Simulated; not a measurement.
# BeHGeCa, PBE: a self-consistent calculation at fixed positions

Program: an electronic-structure code (development build), plane waves with its own PAW datasets. The cell is a known structure type with other elements put in, at an estimated volume. It was generated, and needn't be a real material.

## Input

Lengths are in Å, energies in eV and positions fractional. Keys for the starting density, mixing and convergence are left out.

```yaml
crystal:
  lattice:
    - [2.006369, 3.475129, 0.0]
    - [-2.006369, 3.475129, 0.0]
    - [0.0, 0.0, 4.63975]
  atoms:
    - { symbol: Be, position: [0.6667, 0.6666, 0.5652] }
    - { symbol: H, position: [0.6667, 0.6666, 0.9293] }
    - { symbol: Ge, position: [0.3333, 0.3334, 0.4243] }
    - { symbol: Ca, position: [0.0, 0.0, 0.0] }
kpoints:
  mp_grid: { grid: [5, 5, 4], shift: [0.0, 0.0, 0.5] }
magnetization:
  spin_polarized: false
scf:
  occupations: { method: fermi_dirac, width: 0.0415 }
  lower_state_search: "off"
hamiltonian:
  pseudopotentials: { kind: paw }
  xc: pbe
basis:
  ecutwfc: 420
```

## Result

- Free energy: -6221.4263 eV per cell, -1555.3566 eV per atom (its zero depends on the PAW datasets)
- Energy extrapolated to zero smearing: -6221.4172 eV per cell
- Valence electrons: 27
- k-points at the start of the run: 30
- Spin: not polarised

Electrons near each atom are the smooth valence density's integral over a sphere (radii in Å: Be 1.31, H 0.66, Ge 1.40, Ca 1.40). The spheres may overlap, only waves up to 11 Å⁻¹ are summed, and the values aren't ionic charges.

| Atom | Electrons |
|---|---|
| Be 1 | 1.82 |
| H 2 | 0.65 |
| Ge 3 | 12.96 |
| Ca 4 | 8.46 |

Long-wave Fourier components of the smooth valence density, as its integral over the cell times exp(-iG·r), in electrons:

| h k l | d, Å | Re | Im |
|---|---|---|---|
| 0 0 1 | 4.640 | -3.29 | -4.55 |
| 0 1 0 | 3.475 | 0.22 | -7.74 |
| 1 0 0 | 3.475 | 0.23 | -7.74 |
| 1 1 0 | 3.475 | 0.23 | 7.74 |
| 0 1 1 | 2.781 | 5.14 | 9.17 |
| 0 1 -1 | 2.781 | 13.3 | 5.40 |
| 1 0 1 | 2.781 | 5.14 | 9.17 |
| 1 0 -1 | 2.781 | 13.3 | 5.40 |
| 1 1 1 | 2.781 | 13.3 | -5.40 |
| 1 1 -1 | 2.781 | 5.14 | -9.17 |
| 0 0 2 | 2.320 | 9.56 | 6.97 |
| 1 2 0 | 2.006 | 11.4 | 0.00 |
| 1 -1 0 | 2.006 | 11.4 | 0.00 |
| 2 1 0 | 2.006 | 11.4 | 0.00 |

This state isn't known to be the ground state.
